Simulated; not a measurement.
# F6CdPt, PBE: a self-consistent calculation at fixed positions

Program: an electronic-structure code (development build), plane waves with its own PAW datasets. The cell matches entry 1536607 of the Crystallography Open Database, at 1.041 times its volume per atom.

## Input

Lengths are in Å, energies in eV and positions fractional. Keys for the starting density, mixing and convergence are left out.

```yaml
crystal:
  lattice:
    - [5.187199, 0.0, 0.0]
    - [-2.5936, 4.492249, 0.0]
    - [-2.5936, 1.497416, 4.940235]
  atoms:
    - { symbol: F, position: [0.248, 0.085, 0.787] }
    - { symbol: F, position: [0.915, 0.376, 0.787] }
    - { symbol: F, position: [0.624, 0.752, 0.787] }
    - { symbol: F, position: [0.752, 0.915, 0.213] }
    - { symbol: F, position: [0.085, 0.624, 0.213] }
    - { symbol: F, position: [0.376, 0.248, 0.213] }
    - { symbol: Cd, position: [0.5, 0.5, 0.5] }
    - { symbol: Pt, position: [0.0, 0.0, 0.0] }
kpoints:
  mp_grid: { grid: [4, 4, 4], shift: [0.0, 0.0, 0.5] }
magnetization:
  spin_polarized: false
scf:
  occupations: { method: fermi_dirac }
  lower_state_search: "off"
hamiltonian:
  pseudopotentials: { kind: paw }
  xc: pbe
basis:
  ecutwfc: 420
```

## Result

- Free energy: -25624.3892 eV per cell, -3203.0486 eV per atom (its zero depends on the PAW datasets)
- Energy extrapolated to zero smearing: -25624.3892 eV per cell
- Valence electrons: 80
- k-points at the start of the run: 12
- Spin: not polarised

Electrons near each atom are the smooth valence density's integral over a sphere (radii in Å: F 0.96, Cd 1.40, Pt 1.40). The spheres may overlap, only waves up to 11 Å⁻¹ are summed, and the values aren't ionic charges.

| Atom | Electrons |
|---|---|
| F 1 | 6.72 |
| F 2 | 6.72 |
| F 3 | 6.72 |
| F 4 | 6.72 |
| F 5 | 6.72 |
| F 6 | 6.72 |
| Cd 7 | 18.55 |
| Pt 8 | 17.66 |

Long-wave Fourier components of the smooth valence density, as its integral over the cell times exp(-iG·r), in electrons:

| h k l | d, Å | Re | Im |
|---|---|---|---|
| 0 0 1 | 4.940 | 6.52 | 0.00 |
| 0 1 0 | 4.299 | -0.53 | 0.00 |
| 1 0 0 | 4.299 | -0.53 | 0.00 |
| 1 -1 -1 | 4.299 | -0.53 | 0.00 |
| 0 1 1 | 3.841 | 30.8 | 0.00 |
| 1 0 -1 | 3.841 | 30.8 | 0.00 |
| 1 -1 0 | 3.841 | 30.8 | 0.00 |
| 0 1 -1 | 2.858 | 21.3 | 0.00 |
| 1 0 1 | 2.858 | 21.3 | 0.00 |
| 1 -1 -2 | 2.858 | 21.3 | 0.00 |
| 1 1 0 | 2.594 | 6.77 | 0.00 |
| 2 -1 -1 | 2.594 | 6.77 | 0.00 |
| 1 -2 -1 | 2.594 | 6.77 | 0.00 |
| 0 1 2 | 2.474 | -3.52 | 0.00 |

This state isn't known to be the ground state.
